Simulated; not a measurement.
# Cs4Cl4, r2SCAN: a self-consistent calculation at fixed positions

Program: an electronic-structure code (development build), plane waves with its own PAW datasets. The cell is strained, with displaced atoms. It was generated, and needn't be a real material.

## Input

Lengths are in Å, energies in eV and positions fractional. Keys for the starting density, mixing and convergence are left out.

```yaml
crystal:
  lattice:
    - [8.559843, 4.308903, -0.096223]
    - [0.295521, 8.026763, -0.000696]
    - [-0.047937, -0.000348, 4.138357]
  atoms:
    - { symbol: Cs, position: [0.996634, 0.998495, 0.022864] }
    - { symbol: Cs, position: [0.998418, 0.491008, 0.995464] }
    - { symbol: Cs, position: [0.496573, 0.246142, 0.019812] }
    - { symbol: Cs, position: [0.498157, 0.767596, 0.992376] }
    - { symbol: Cl, position: [0.257747, 0.106234, 0.522912] }
    - { symbol: Cl, position: [0.248737, 0.621437, 0.500472] }
    - { symbol: Cl, position: [0.750573, 0.363477, 0.470949] }
    - { symbol: Cl, position: [0.749531, 0.864597, 0.51062] }
kpoints:
  mp_grid: { grid: [2, 3, 4], shift: [0.5, 0.5, 0.0] }
magnetization:
  spin_polarized: false
scf:
  occupations: { method: fermi_dirac }
  lower_state_search: "off"
hamiltonian:
  pseudopotentials: { kind: paw }
  xc: r2scan
basis:
  ecutwfc: 500
```

## Result

- Free energy: -27095.5751 eV per cell, -3386.9469 eV per atom (its zero depends on the PAW datasets)
- Energy extrapolated to zero smearing: -27095.5751 eV per cell
- Valence electrons: 64
- k-points at the start of the run: 12
- Spin: not polarised

Electrons near each atom are the smooth valence density's integral over a sphere (radii in Å: Cs 1.40, Cl 1.28). The spheres may overlap, only waves up to 11 Å⁻¹ are summed, and the values aren't ionic charges.

| Atom | Electrons |
|---|---|
| Cs 1 | 6.69 |
| Cs 2 | 6.69 |
| Cs 3 | 6.69 |
| Cs 4 | 6.70 |
| Cl 5 | 6.24 |
| Cl 6 | 6.22 |
| Cl 7 | 6.22 |
| Cl 8 | 6.23 |

Long-wave Fourier components of the smooth valence density, as its integral over the cell times exp(-iG·r), in electrons:

| h k l | d, Å | Re | Im |
|---|---|---|---|
| 1 0 0 | 8.394 | -0.27 | 0.00 |
| 1 1 0 | 7.441 | -0.83 | -0.40 |
| 0 1 0 | 7.037 | 1.39 | 0.07 |
| 2 1 0 | 4.751 | 0.99 | -0.09 |
| 1 -1 0 | 4.440 | -1.32 | -0.18 |
| 2 0 0 | 4.197 | -0.77 | 1.05 |
| 0 0 1 | 4.138 | -0.80 | -0.77 |
| 1 2 0 | 4.006 | -0.98 | -2.41 |
| 1 0 -1 | 3.745 | -1.05 | 0.23 |
| 2 2 0 | 3.721 | 0.40 | 1.31 |
| 1 0 1 | 3.678 | 1.37 | -0.17 |
| 1 1 -1 | 3.630 | -1.21 | 1.83 |
| 1 1 1 | 3.602 | -0.27 | -2.08 |
| 0 1 1 | 3.583 | -0.92 | -0.02 |

This state isn't known to be the ground state.
